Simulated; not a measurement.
# Bi2Na2Ti2O, r2SCAN: a self-consistent calculation at fixed positions

Program: an electronic-structure code (development build), plane waves with its own PAW datasets. The cell is a known structure type with other elements put in, then strained and with its atoms displaced. It was generated, and needn't be a real material.

## Input

Lengths are in Å, energies in eV and positions fractional. Keys for the starting density, mixing and convergence are left out.

```yaml
crystal:
  lattice:
    - [0.041248, 4.295916, -0.018848]
    - [4.317035, 0.041248, 0.007001]
    - [2.165183, 2.206159, -8.676116]
  atoms:
    - { symbol: Bi, position: [0.165623, 0.139412, 0.752575] }
    - { symbol: Bi, position: [0.836433, 0.88041, 0.223994] }
    - { symbol: Na, position: [0.293175, 0.309004, 0.370238] }
    - { symbol: Na, position: [0.709106, 0.696071, 0.640325] }
    - { symbol: Ti, position: [0.485873, 0.956964, 0.003111] }
    - { symbol: Ti, position: [0.012155, 0.532416, 0.990771] }
    - { symbol: O, position: [0.499918, 0.532643, 0.987021] }
kpoints:
  mp_grid: { grid: [4, 4, 2], shift: [0.0, 0.5, 0.5] }
magnetization:
  spin_polarized: false
scf:
  occupations: { method: fermi_dirac }
  lower_state_search: "off"
hamiltonian:
  pseudopotentials: { kind: paw }
  xc: r2scan
basis:
  ecutwfc: 500
```

## Result

- Free energy: -33381.1740 eV per cell, -4768.7391 eV per atom (its zero depends on the PAW datasets)
- Energy extrapolated to zero smearing: -33381.1047 eV per cell
- Valence electrons: 78
- k-points at the start of the run: 16
- Spin: not polarised

Electrons near each atom are the smooth valence density's integral over a sphere (radii in Å: Bi 1.40, Na 1.40, Ti 1.40, O 0.95). The spheres may overlap, only waves up to 11 Å⁻¹ are summed, and the values aren't ionic charges.

| Atom | Electrons |
|---|---|
| Bi 1 | 13.04 |
| Bi 2 | 13.08 |
| Na 3 | 8.21 |
| Na 4 | 8.24 |
| Ti 5 | 11.11 |
| Ti 6 | 10.85 |
| O 7 | 5.73 |

Long-wave Fourier components of the smooth valence density, as its integral over the cell times exp(-iG·r), in electrons:

| h k l | d, Å | Re | Im |
|---|---|---|---|
| 0 0 1 | 8.670 | 19.3 | 1.47 |
| 0 0 2 | 4.335 | 0.23 | -1.48 |
| 0 1 0 | 4.192 | 4.23 | 4.53 |
| 0 1 1 | 4.185 | 4.36 | 4.77 |
| 1 0 1 | 4.178 | 5.81 | 0.39 |
| 1 0 0 | 4.161 | 1.80 | -1.53 |
| 0 1 -1 | 3.464 | -3.62 | 7.72 |
| 1 0 2 | 3.462 | 2.74 | -2.81 |
| 0 1 2 | 3.453 | -1.33 | 0.84 |
| 1 0 -1 | 3.433 | -6.94 | -0.06 |
| 1 1 1 | 3.074 | 18.7 | -2.05 |
| 1 -1 0 | 3.016 | 18.9 | 2.30 |
| 1 1 2 | 2.901 | -8.72 | -0.18 |
| 1 1 0 | 2.894 | -23.9 | -0.89 |

This state isn't known to be the ground state.
